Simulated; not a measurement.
# HgSnCu2S4, r2SCAN: a self-consistent calculation at fixed positions

Program: an electronic-structure code (development build), plane waves with its own PAW datasets. The cell matches entry 2312276 of the Crystallography Open Database, at 1.044 times its volume per atom.

## Input

Lengths are in Å, energies in eV and positions fractional. Keys for the starting density, mixing and convergence are left out.

```yaml
crystal:
  lattice:
    - [-2.83053202, 2.83053202, 5.50908235]
    - [2.83053202, -2.83053202, 5.50908235]
    - [2.83053202, 2.83053202, -5.50908235]
  atoms:
    - { symbol: Hg, position: [0.0, 0.0, 0.0] }
    - { symbol: Sn, position: [0.5, 0.5, 0.0] }
    - { symbol: Cu, position: [0.25, 0.75, 0.5] }
    - { symbol: Cu, position: [0.75, 0.25, 0.5] }
    - { symbol: S, position: [0.60342, 0.60342, 0.4804] }
    - { symbol: S, position: [0.39658, 0.87698, 0.0] }
    - { symbol: S, position: [0.12302, 0.12302, 0.5196] }
    - { symbol: S, position: [0.87698, 0.39658, 0.0] }
kpoints:
  mp_grid: { grid: [4, 4, 5], shift: [0.5, 0.5, 0.5] }
magnetization:
  spin_polarized: true
scf:
  occupations: { method: fermi_dirac, width: 0.0182 }
hamiltonian:
  pseudopotentials: { kind: paw }
  xc: r2scan
basis:
  ecutwfc: 500
```

## Result

- Free energy: -36755.2129 eV per cell, -4594.4016 eV per atom (its zero depends on the PAW datasets)
- Energy extrapolated to zero smearing: -36755.2129 eV per cell
- Valence electrons: 96
- k-points at the start of the run: 26
- Spin: collinear, with every site's spin moment under 0.01 μB

Electrons near each atom are the smooth valence density's integral over a sphere (radii in Å: Hg 1.40, Sn 1.40, Cu 1.40, S 1.32). The spheres may overlap, only waves up to 11 Å⁻¹ are summed, and the values aren't ionic charges.

| Atom | Electrons |
|---|---|
| Hg 1 | 18.55 |
| Sn 2 | 12.27 |
| Cu 3 | 18.54 |
| Cu 4 | 18.54 |
| S 5 | 5.40 |
| S 6 | 5.40 |
| S 7 | 5.40 |
| S 8 | 5.40 |

Long-wave Fourier components of the smooth valence density, as its integral over the cell times exp(-iG·r), in electrons:

| h k l | d, Å | Re | Im |
|---|---|---|---|
| 1 1 -1 | 5.509 | -9.01 | 0.00 |
| 0 1 0 | 5.035 | 4.86 | 0.00 |
| 0 1 -1 | 5.035 | 4.86 | 0.00 |
| 1 0 0 | 5.035 | 4.86 | 0.00 |
| 1 0 -1 | 5.035 | 4.86 | 0.00 |
| 0 0 1 | 4.003 | -7.47 | 0.00 |
| 1 -1 0 | 4.003 | -7.47 | 0.00 |
| 0 2 -1 | 3.238 | 51.9 | 11.7 |
| 1 1 0 | 3.238 | 51.9 | -11.7 |
| 1 1 -2 | 3.238 | 51.9 | -11.7 |
| 2 0 -1 | 3.238 | 51.9 | 11.7 |
| 1 2 -2 | 3.081 | 5.15 | 0.00 |
| 1 2 -1 | 3.081 | 5.15 | 0.00 |
| 2 1 -2 | 3.081 | 5.15 | 0.00 |

This state isn't known to be the ground state.
